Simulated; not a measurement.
# Ni2TiSn, PBE with spin-orbit coupling: a self-consistent calculation at fixed positions

Program: an electronic-structure code (development build), plane waves with its own PAW datasets. The cell is strained, with displaced atoms. It was generated, and needn't be a real material.

## Input

Lengths are in Å, energies in eV and positions fractional. Keys for the starting density, mixing and convergence are left out.

```yaml
crystal:
  lattice:
    - [-0.003337, 2.99234, 3.025831]
    - [3.054007, -0.038445, 3.060939]
    - [3.00584, 2.97928, 0.009723]
  atoms:
    - { symbol: Ni, position: [0.20244, 0.228187, 0.259267], spin: 2, spin_axis: [0.71024, 0.70396, 0.0023] }
    - { symbol: Ni, position: [0.759572, 0.782251, 0.716748], spin: 2, spin_axis: [0.71024, 0.70396, 0.0023] }
    - { symbol: Ti, position: [0.498099, 0.471204, 0.503744], spin: 1, spin_axis: [0.71024, 0.70396, 0.0023] }
    - { symbol: Sn, position: [0.992402, 0.976736, 0.040607] }
kpoints:
  mp_grid: { grid: [5, 5, 5], shift: [0.0, 0.5, 0.5] }
magnetization:
  noncollinear: true
  spin_orbit: true
scf:
  occupations: { method: fermi_dirac }
hamiltonian:
  pseudopotentials: { kind: paw_fr }
  xc: pbe
basis:
  ecutwfc: 420
```

## Result

- Free energy: -20207.3930 eV per cell, -5051.8482 eV per atom (its zero depends on the PAW datasets)
- Energy extrapolated to zero smearing: -20207.3521 eV per cell
- Valence electrons: 62
- k-points at the start of the run: 125
- Spin: spinor wavefunctions, with every site's spin moment under 0.01 μB

Electrons near each atom are the smooth valence density's integral over a sphere (radii in Å: Ni 1.38, Ti 1.40, Sn 1.40). The spheres may overlap, only waves up to 11 Å⁻¹ are summed, and the values aren't ionic charges.

| Atom | Electrons |
|---|---|
| Ni 1 | 17.99 |
| Ni 2 | 18.01 |
| Ti 3 | 11.09 |
| Sn 4 | 12.69 |

Long-wave Fourier components of the smooth valence density, as the integral over the cell of the density times exp(-iG·r), in electrons:

| h k l | d, Å | Re | Im |
|---|---|---|---|
| 0 1 0 | 3.540 | 6.08 | -0.30 |
| 1 0 0 | 3.486 | 6.24 | 0.97 |
| 1 1 1 | 3.480 | -5.03 | -2.95 |
| 0 0 1 | 3.466 | -3.13 | -2.42 |
| 1 1 0 | 3.038 | -10.4 | 0.79 |
| 0 1 1 | 3.031 | -12.0 | -0.91 |
| 1 0 1 | 3.005 | -11.5 | -7.11 |
| 1 2 1 | 2.162 | 31.1 | 4.95 |
| 1 -1 0 | 2.152 | 32.8 | 1.94 |
| 0 1 -1 | 2.145 | 31.3 | 0.98 |
| 1 0 -1 | 2.130 | 31.5 | 2.78 |
| 2 1 1 | 2.128 | 30.2 | 6.50 |
| 1 1 2 | 2.116 | 31.6 | 4.17 |
| 1 2 0 | 1.844 | -9.32 | -0.54 |

This state isn't known to be the ground state.
